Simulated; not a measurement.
# F6CaPb, a composed functional: a self-consistent calculation at fixed positions

Program: an electronic-structure code (development build), plane waves with its own PAW datasets. The cell matches entry 1537423 of the Crystallography Open Database, at 1.040 times its volume per atom.

## Input

Lengths are in Å, energies in eV and positions fractional. Keys for the starting density, mixing and convergence are left out.

```yaml
crystal:
  lattice:
    - [0.0, 4.29315, 4.29315]
    - [4.29315, 0.0, 4.29315]
    - [4.29315, 4.29315, 0.0]
  atoms:
    - { symbol: F, position: [0.75, 0.25, 0.25] }
    - { symbol: F, position: [0.25, 0.75, 0.25] }
    - { symbol: F, position: [0.25, 0.75, 0.75] }
    - { symbol: F, position: [0.75, 0.25, 0.75] }
    - { symbol: F, position: [0.25, 0.25, 0.75] }
    - { symbol: F, position: [0.75, 0.75, 0.25] }
    - { symbol: Ca, position: [0.5, 0.5, 0.5] }
    - { symbol: Pb, position: [0.0, 0.0, 0.0] }
kpoints:
  mp_grid: { grid: [4, 4, 4], shift: [0.0, 0.0, 0.0] }
magnetization:
  spin_polarized: false
scf:
  occupations: { method: fermi_dirac }
  lower_state_search: "off"
hamiltonian:
  pseudopotentials: { kind: paw }
  xc: { exchange: { slater: 0.77, rpbe: 0.23 }, correlation: lyp }
basis:
  ecutwfc: 420
```

## Result

- Free energy: -18106.7835 eV per cell, -2263.3479 eV per atom (its zero depends on the PAW datasets)
- Energy extrapolated to zero smearing: -18106.7835 eV per cell
- Valence electrons: 66
- k-points at the start of the run: 8
- Spin: not polarised

Electrons near each atom are the smooth valence density's integral over a sphere (radii in Å: F 0.96, Ca 1.40, Pb 1.40). The spheres may overlap, only waves up to 11 Å⁻¹ are summed, and the values aren't ionic charges.

| Atom | Electrons |
|---|---|
| F 1 | 6.65 |
| F 2 | 6.65 |
| F 3 | 6.65 |
| F 4 | 6.65 |
| F 5 | 6.65 |
| F 6 | 6.65 |
| Ca 7 | 8.86 |
| Pb 8 | 11.95 |

Long-wave Fourier components of the smooth valence density, as its integral over the cell times exp(-iG·r), in electrons:

| h k l | d, Å | Re | Im |
|---|---|---|---|
| 0 0 1 | 4.957 | 2.78 | 0.00 |
| 0 1 0 | 4.957 | 2.78 | 0.00 |
| 1 0 0 | 4.957 | 2.78 | 0.00 |
| 1 1 1 | 4.957 | 2.78 | 0.00 |
| 0 1 1 | 4.293 | 29.2 | 0.00 |
| 1 0 1 | 4.293 | 29.2 | 0.00 |
| 1 1 0 | 4.293 | 29.2 | 0.00 |
| 1 2 1 | 3.036 | 2.09 | 0.00 |
| 2 1 1 | 3.036 | 2.09 | 0.00 |
| 0 1 -1 | 3.036 | 2.09 | 0.00 |
| 1 0 -1 | 3.036 | 2.09 | 0.00 |
| 1 1 2 | 3.036 | 2.09 | 0.00 |
| 1 -1 0 | 3.036 | 2.09 | 0.00 |
| 0 1 2 | 2.589 | 1.38 | 0.00 |

This state isn't known to be the ground state.
